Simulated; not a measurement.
# Sn2Y2Pd2, PBE0: a self-consistent calculation at fixed positions

Program: an electronic-structure code (development build), plane waves with its own PAW datasets. The cell is a known structure type with other elements put in, then strained and with its atoms displaced. It was generated, and needn't be a real material.

## Input

Lengths are in Å, energies in eV and positions fractional. Keys for the starting density, mixing and convergence are left out.

```yaml
crystal:
  lattice:
    - [2.303185, 4.067962, -0.093494]
    - [-2.370531, 4.106845, 0.020261]
    - [-0.180923, -0.067246, 7.572753]
  atoms:
    - { symbol: Sn, position: [0.719284, 0.650721, 0.456683] }
    - { symbol: Sn, position: [0.344221, 0.361286, 0.965373] }
    - { symbol: "Y", position: [0.005894, 0.978927, 0.264651] }
    - { symbol: "Y", position: [0.02775, 0.949581, 0.767062] }
    - { symbol: Pd, position: [0.666061, 0.670746, 0.052381] }
    - { symbol: Pd, position: [0.341673, 0.349098, 0.56042] }
kpoints:
  mp_grid: { grid: [3, 3, 1], shift: [0, 0, 0] }
magnetization:
  spin_polarized: false
scf:
  occupations: { method: gaussian, width: 0.069 }
hamiltonian:
  pseudopotentials: { kind: paw }
  xc: pbe0
basis:
  ecutwfc: 420
```

## Result

The hybrid ran on the mesh above. Its free energy and density were then corrected to a 5×5×3 mesh, by adding the change that a PBE run showed between the two meshes.

- Free energy: -33711.6727 eV per cell, -5618.6121 eV per atom (its zero depends on the PAW datasets)
- Valence electrons: 86
- k-points at the start of the run: 5
- Spin: not polarised

Electrons near each atom are the smooth valence density's integral over a sphere (radii in Å: Sn 1.40, Y 1.40, Pd 1.40). The spheres may overlap, only waves up to 11 Å⁻¹ are summed, and the values aren't ionic charges.

| Atom | Electrons |
|---|---|
| Sn 1 | 12.37 |
| Sn 2 | 12.38 |
| Y 3 | 8.74 |
| Y 4 | 8.76 |
| Pd 5 | 17.32 |
| Pd 6 | 17.32 |

Long-wave Fourier components of the smooth valence density, as its integral over the cell times exp(-iG·r), in electrons:

| h k l | d, Å | Re | Im |
|---|---|---|---|
| 0 0 1 | 7.565 | 0.60 | 0.11 |
| 1 1 0 | 4.087 | -8.53 | 5.14 |
| 0 1 0 | 4.085 | -14.1 | 4.55 |
| 1 0 0 | 4.024 | -8.73 | 0.43 |
| 0 0 2 | 3.783 | 25.0 | -5.98 |
| 0 1 1 | 3.645 | 11.0 | 5.87 |
| 1 0 -1 | 3.630 | -15.9 | 5.84 |
| 1 1 -1 | 3.623 | 14.1 | -8.36 |
| 1 1 1 | 3.568 | -10.6 | -5.17 |
| 0 1 -1 | 3.545 | -9.51 | 7.71 |
| 1 0 1 | 3.480 | 9.74 | 3.31 |
| 1 0 -2 | 2.829 | -21.8 | -4.39 |
| 0 1 2 | 2.822 | -27.8 | 4.20 |
| 1 1 -2 | 2.802 | -23.9 | -3.70 |

This state isn't known to be the ground state.
